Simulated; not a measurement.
# GdS2Rb, r2SCAN +U with spin-orbit coupling: a self-consistent calculation at fixed positions

Program: an electronic-structure code (development build), plane waves with its own PAW datasets. The cell is strained, with displaced atoms. It was generated, and needn't be a real material.

## Input

Lengths are in Å, energies in eV and positions fractional. Keys for the starting density, mixing and convergence are left out.

```yaml
crystal:
  lattice:
    - [2.043266, 3.473408, 0.011873]
    - [-2.12993, 3.523443, -0.026884]
    - [-2.029059, 1.17506, 7.70148]
  atoms:
    - { symbol: Gd, position: [0.496934, 0.027234, 0.505436], spin: 7, spin_axis: [-0.25204, 0.14596, 0.95665] }
    - { symbol: S, position: [0.24825, 0.510109, 0.697465] }
    - { symbol: S, position: [0.782589, 0.438324, 0.308188] }
    - { symbol: Rb, position: [0.029628, 0.021867, 0.989833] }
kpoints:
  mp_grid: { grid: [5, 5, 3], shift: [0.5, 0.5, 0.0] }
magnetization:
  noncollinear: true
  spin_orbit: true
scf:
  occupations: { method: fermi_dirac }
hamiltonian:
  pseudopotentials: { kind: paw_fr }
  xc: r2scan
  hubbard:
    projectors: all-electron-ortho-atomic
    sites: [{ species: Gd, l: f, u_eff: 3.71 }]
basis:
  ecutwfc: 500
```

## Result

- Free energy: -14420.6235 eV per cell, -3605.1559 eV per atom (its zero depends on the PAW datasets)
- Energy extrapolated to zero smearing: -14420.6235 eV per cell
- Valence electrons: 39
- k-points at the start of the run: 75
- Spin: spinor wavefunctions
- Total spin moment of the cell: about (-1.8, 1.0, 6.7) μB

Electrons near each atom are the smooth valence density's integral over a sphere (radii in Å: Gd 1.40, S 1.32, Rb 1.40). The spheres may overlap, only waves up to 11 Å⁻¹ are summed, and the values aren't ionic charges. The spin moments are the program's own, under a smooth weight round each atom that overlaps its neighbours', so an atom can show some of a neighbour's spin and they needn't add up to the total.

| Atom | Electrons | Spin moment (x, y, z), μB |
|---|---|---|
| Gd 1 | 15.61 | -1.70, 0.98, 6.43 |
| S 2 | 5.43 | 0.01, 0.00, -0.02 |
| S 3 | 5.39 | 0.01, 0.00, -0.03 |
| Rb 4 | 7.48 | 0.00, 0.00, 0.00 |

Eigenvalues of the Hubbard occupation matrices (spin and orbital together):

- Gd 1 4f: 0.00 0.00 0.00 0.00 0.01 0.01 0.01 1.00 1.00 1.00 1.00 1.00 1.00 1.00

Long-wave Fourier components of the smooth valence density, as its integral over the cell times exp(-iG·r), in electrons:

| h k l | d, Å | Re | Im |
|---|---|---|---|
| 0 0 1 | 7.722 | -12.1 | 1.09 |
| 0 0 2 | 3.861 | 11.8 | 0.05 |
| 0 1 1 | 3.569 | -5.60 | 2.15 |
| 1 0 0 | 3.512 | -5.98 | -1.24 |
| 0 1 0 | 3.475 | 9.78 | -3.75 |
| 1 1 0 | 3.460 | -5.91 | 0.25 |
| 1 0 -1 | 3.377 | 9.69 | -0.07 |
| 1 1 1 | 3.345 | 9.44 | -3.62 |
| 0 1 2 | 3.046 | 19.4 | -1.88 |
| 1 0 1 | 3.042 | 19.7 | -1.27 |
| 1 1 -1 | 2.999 | 19.0 | -2.37 |
| 0 1 -1 | 2.879 | -3.37 | 1.11 |
| 1 0 -2 | 2.797 | -3.49 | -2.19 |
| 1 1 2 | 2.786 | -3.23 | 1.48 |

This state isn't known to be the ground state.
